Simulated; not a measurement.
# NH3, a composed functional: a self-consistent calculation at fixed positions

Program: an electronic-structure code (development build), plane waves with its own PAW datasets. The system is an isolated atom, molecule or cluster in a periodic box.

## Input

Lengths are in Å, energies in eV and positions fractional. Keys for the starting density, mixing and convergence are left out.

```yaml
crystal:
  lattice:
    - [8.887209, 0.0, 0.0]
    - [0.0, 9.117982, 0.0]
    - [0.0, 0.0, 9.400531]
  atoms:
    - { symbol: "N", position: [0.52280339, 0.527395794, 0.480183246] }
    - { symbol: H, position: [0.556435731, 0.4323378, 0.495379971] }
    - { symbol: H, position: [0.49935099, 0.5676622, 0.580656834] }
    - { symbol: H, position: [0.443564269, 0.539889933, 0.419343166] }
kpoints:
  mp_grid: { grid: [1, 1, 1], shift: [0.0, 0.0, 0.0] }
magnetization:
  spin_polarized: false
scf:
  occupations: { method: fixed }
  lower_state_search: "off"
hamiltonian:
  pseudopotentials: { kind: paw }
  xc: { exchange: { b88: 0.66, rpbe: 0.34 }, correlation: lda }
basis:
  ecutwfc: 420
```

## Result

- Free energy: -442.1196 eV per cell, -110.5299 eV per atom (its zero depends on the PAW datasets)
- Valence electrons: 8
- k-points at the start of the run: 1
- Spin: not polarised

Electrons near each atom are the smooth valence density's integral over a sphere (radii in Å: N 1.02, H 0.66). The spheres may overlap, only waves up to 11 Å⁻¹ are summed, and the values aren't ionic charges.

| Atom | Electrons |
|---|---|
| N 1 | 5.64 |
| H 2 | 1.15 |
| H 3 | 0.94 |
| H 4 | 1.18 |

Long-wave Fourier components of the smooth valence density, as its integral over the cell times exp(-iG·r), in electrons:

| h k l | d, Å | Re | Im |
|---|---|---|---|
| 0 0 1 | 9.400 | -7.42 | -0.69 |
| 0 1 0 | 9.118 | -7.37 | 1.13 |
| 1 0 0 | 8.887 | -7.42 | 0.79 |
| 0 1 1 | 6.545 | 6.91 | -0.35 |
| 0 1 -1 | 6.545 | 6.78 | -1.68 |
| 1 0 1 | 6.458 | 6.91 | -0.15 |
| 1 0 -1 | 6.458 | 6.86 | -1.39 |
| 1 1 0 | 6.364 | 6.82 | -1.78 |
| 1 -1 0 | 6.364 | 6.88 | 0.34 |
| 1 1 1 | 5.270 | -6.42 | 1.05 |
| 1 1 -1 | 5.270 | -6.26 | 2.25 |
| 1 -1 1 | 5.270 | -6.36 | -0.84 |
| 1 -1 -1 | 5.270 | -6.43 | 0.35 |
| 0 0 2 | 4.700 | 5.94 | 1.19 |

This state isn't known to be the ground state.
